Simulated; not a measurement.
# RuSr2H6, PBE: a self-consistent calculation at fixed positions

Program: an electronic-structure code (development build), plane waves with its own PAW datasets. The cell is strained, with displaced atoms. It was generated, and needn't be a real material.

## Input

Lengths are in Å, energies in eV and positions fractional. Keys for the starting density, mixing and convergence are left out.

```yaml
crystal:
  lattice:
    - [-0.054638, 3.765122, 3.899274]
    - [3.789968, -0.031211, 3.875846]
    - [3.741584, 3.693311, 0.017173]
  atoms:
    - { symbol: Ru, position: [0.035073, 0.00081, 0.987264] }
    - { symbol: Sr, position: [0.259901, 0.255237, 0.233434] }
    - { symbol: Sr, position: [0.748654, 0.751424, 0.75159] }
    - { symbol: H, position: [0.807199, 0.212101, 0.217532] }
    - { symbol: H, position: [0.205386, 0.769937, 0.23605] }
    - { symbol: H, position: [0.221751, 0.778651, 0.743417] }
    - { symbol: H, position: [0.788825, 0.233953, 0.765058] }
    - { symbol: H, position: [0.226675, 0.212713, 0.793653] }
    - { symbol: H, position: [0.748309, 0.771931, 0.23936] }
kpoints:
  mp_grid: { grid: [4, 4, 4], shift: [0.0, 0.5, 0.5] }
magnetization:
  spin_polarized: false
scf:
  occupations: { method: fermi_dirac }
  lower_state_search: "off"
hamiltonian:
  pseudopotentials: { kind: paw }
  xc: pbe
basis:
  ecutwfc: 420
```

## Result

- Free energy: -13067.0050 eV per cell, -1451.8894 eV per atom (its zero depends on the PAW datasets)
- Energy extrapolated to zero smearing: -13067.0050 eV per cell
- Valence electrons: 42
- k-points at the start of the run: 32
- Spin: not polarised

Electrons near each atom are the smooth valence density's integral over a sphere (radii in Å: Ru 1.40, Sr 1.40, H 0.66). The spheres may overlap, only waves up to 11 Å⁻¹ are summed, and the values aren't ionic charges.

| Atom | Electrons |
|---|---|
| Ru 1 | 15.72 |
| Sr 2 | 8.04 |
| Sr 3 | 8.04 |
| H 4 | 0.70 |
| H 5 | 0.75 |
| H 6 | 0.67 |
| H 7 | 0.68 |
| H 8 | 0.76 |
| H 9 | 0.63 |

Long-wave Fourier components of the smooth valence density, as its integral over the cell times exp(-iG·r), in electrons:

| h k l | d, Å | Re | Im |
|---|---|---|---|
| 1 0 0 | 4.452 | 12.9 | -2.80 |
| 0 1 0 | 4.415 | 13.4 | 0.00 |
| 1 1 1 | 4.365 | 12.9 | -1.79 |
| 0 0 1 | 4.339 | 13.8 | 1.02 |
| 1 1 0 | 3.879 | 1.23 | -2.47 |
| 0 1 1 | 3.792 | 1.56 | 0.20 |
| 1 0 1 | 3.744 | 1.44 | -1.90 |
| 1 0 -1 | 2.713 | 15.2 | -3.15 |
| 1 2 1 | 2.710 | 15.5 | -1.77 |
| 2 1 1 | 2.708 | 15.0 | -3.58 |
| 1 -1 0 | 2.701 | 15.4 | -1.75 |
| 0 1 -1 | 2.679 | 15.3 | -1.58 |
| 1 1 2 | 2.628 | 14.9 | -0.55 |
| 2 1 0 | 2.340 | 7.42 | -3.29 |

This state isn't known to be the ground state.
